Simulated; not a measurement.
# LiY3B, a composed functional: a self-consistent calculation at fixed positions

Program: an electronic-structure code (development build), plane waves with its own PAW datasets. The cell is a known structure type with other elements put in, then strained and with its atoms displaced. It was generated, and needn't be a real material.

## Input

Lengths are in Å, energies in eV and positions fractional. Keys for the starting density, mixing and convergence are left out.

```yaml
crystal:
  lattice:
    - [4.564062, 0.002546, 0.006668]
    - [0.002546, 4.575373, 0.014657]
    - [0.006668, 0.014657, 4.56747]
  atoms:
    - { symbol: Li, position: [0.985501, 0.99432, 0.997564] }
    - { symbol: "Y", position: [0.008347, 0.525221, 0.512932] }
    - { symbol: "Y", position: [0.488147, 0.991353, 0.532999] }
    - { symbol: "Y", position: [0.495063, 0.488624, 0.013774] }
    - { symbol: B, position: [0.48964, 0.517459, 0.51801] }
kpoints:
  mp_grid: { grid: [2, 2, 2], shift: [0, 0, 0] }
magnetization:
  spin_polarized: false
scf:
  occupations: { method: fermi_dirac }
hamiltonian:
  pseudopotentials: { kind: paw }
  xc: { preset: r2scan0, exx: 0.103 }
basis:
  ecutwfc: 500
```

## Result

The hybrid ran on the mesh above. Its free energy and density were then corrected to a 4×4×4 mesh, by adding the change that an r2SCAN run showed between the two meshes.

- Free energy: -11936.7641 eV per cell, -2387.3528 eV per atom (its zero depends on the PAW datasets)
- Valence electrons: 39
- k-points at the start of the run: 8
- Spin: not polarised

Electrons near each atom are the smooth valence density's integral over a sphere (radii in Å: Li 1.40, Y 1.40, B 1.15). The spheres may overlap, only waves up to 11 Å⁻¹ are summed, and the values aren't ionic charges.

| Atom | Electrons |
|---|---|
| Li 1 | 2.83 |
| Y 2 | 9.27 |
| Y 3 | 9.28 |
| Y 4 | 9.25 |
| B 5 | 3.36 |

Long-wave Fourier components of the smooth valence density, as its integral over the cell times exp(-iG·r), in electrons:

| h k l | d, Å | Re | Im |
|---|---|---|---|
| 0 1 0 | 4.575 | -7.62 | 1.48 |
| 0 0 1 | 4.567 | -7.56 | 1.87 |
| 1 0 0 | 4.564 | -7.73 | -1.19 |
| 0 1 1 | 3.243 | -2.07 | -0.72 |
| 1 0 1 | 3.233 | -1.94 | 0.47 |
| 1 1 0 | 3.233 | -1.81 | 1.18 |
| 1 -1 0 | 3.229 | -1.92 | -0.44 |
| 1 0 -1 | 3.224 | -2.12 | 1.22 |
| 0 1 -1 | 3.222 | -1.66 | -2.71 |
| 1 1 1 | 2.647 | 13.8 | -1.13 |
| 1 -1 -1 | 2.640 | 13.8 | 1.70 |
| 1 -1 1 | 2.634 | 13.8 | -1.27 |
| 1 1 -1 | 2.631 | 13.5 | 1.83 |
| 0 2 0 | 2.288 | 13.2 | -0.43 |

This state isn't known to be the ground state.
